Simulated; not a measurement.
# KSi3Se7, r2SCAN: a self-consistent calculation at fixed positions

Program: an electronic-structure code (development build), plane waves with its own PAW datasets. The cell is a known structure type with other elements put in, at an estimated volume, with no exact symmetry. It was generated, and needn't be a real material.

## Input

Lengths are in Å, energies in eV and positions fractional. Keys for the starting density, mixing and convergence are left out.

```yaml
crystal:
  lattice:
    - [-0.12116069, 5.24144146, 0.03937079]
    - [5.57578985, -2.71835383, 4.21143987]
    - [5.76057163, 2.45847533, -4.61129991]
  atoms:
    - { symbol: K, position: [0.991676, 0.995423, 0.99773] }
    - { symbol: Si, position: [0.394948, 0.626079, 0.845926] }
    - { symbol: Si, position: [0.380879, 0.130495, 0.390465] }
    - { symbol: Si, position: [0.094441, 0.593716, 0.412216] }
    - { symbol: Se, position: [0.705178, 0.804704, 0.389406] }
    - { symbol: Se, position: [0.701533, 0.604191, 0.200122] }
    - { symbol: Se, position: [0.038572, 0.271984, 0.191134] }
    - { symbol: Se, position: [0.050476, 0.814241, 0.723845] }
    - { symbol: Se, position: [0.486373, 0.293051, 0.719185] }
    - { symbol: Se, position: [0.080718, 0.290216, 0.710581] }
    - { symbol: Se, position: [0.434181, 0.940229, 0.058592] }
kpoints:
  mp_grid: { grid: [4, 3, 3], shift: [0.5, 0.5, 0.0] }
magnetization:
  spin_polarized: false
scf:
  occupations: { method: fermi_dirac }
  lower_state_search: "off"
hamiltonian:
  pseudopotentials: { kind: paw }
  xc: r2scan
basis:
  ecutwfc: 500
```

## Result

- Free energy: -41799.8890 eV per cell, -3799.9899 eV per atom (its zero depends on the PAW datasets)
- Energy extrapolated to zero smearing: -41799.7653 eV per cell
- Valence electrons: 133
- k-points at the start of the run: 18
- Spin: not polarised

Electrons near each atom are the smooth valence density's integral over a sphere (radii in Å: K 1.40, Si 1.40, Se 1.40). The spheres may overlap, only waves up to 11 Å⁻¹ are summed, and the values aren't ionic charges.

| Atom | Electrons |
|---|---|
| K 1 | 8.33 |
| Si 2 | 2.55 |
| Si 3 | 2.54 |
| Si 4 | 2.59 |
| Se 5 | 15.05 |
| Se 6 | 15.03 |
| Se 7 | 14.80 |
| Se 8 | 14.84 |
| Se 9 | 15.17 |
| Se 10 | 15.18 |
| Se 11 | 14.90 |

Long-wave Fourier components of the smooth valence density, as its integral over the cell times exp(-iG·r), in electrons:

| h k l | d, Å | Re | Im |
|---|---|---|---|
| 0 0 1 | 7.213 | 8.22 | -0.15 |
| 0 1 0 | 6.744 | 8.43 | 0.58 |
| 0 1 1 | 5.654 | 29.3 | -0.79 |
| 1 -1 0 | 4.836 | 24.0 | 0.18 |
| 1 0 1 | 4.672 | 24.4 | 0.21 |
| 1 0 0 | 4.531 | 9.41 | 1.50 |
| 1 -1 1 | 4.482 | 9.61 | -2.97 |
| 0 1 -1 | 4.423 | -5.12 | -4.20 |
| 1 -1 -1 | 3.672 | -28.5 | 3.14 |
| 0 0 2 | 3.607 | -34.4 | -21.5 |
| 0 1 2 | 3.557 | 6.22 | 21.8 |
| 1 -2 0 | 3.518 | -29.3 | -3.59 |
| 1 0 2 | 3.506 | -28.5 | -5.50 |
| 1 1 1 | 3.413 | -27.7 | 4.51 |

This state isn't known to be the ground state.
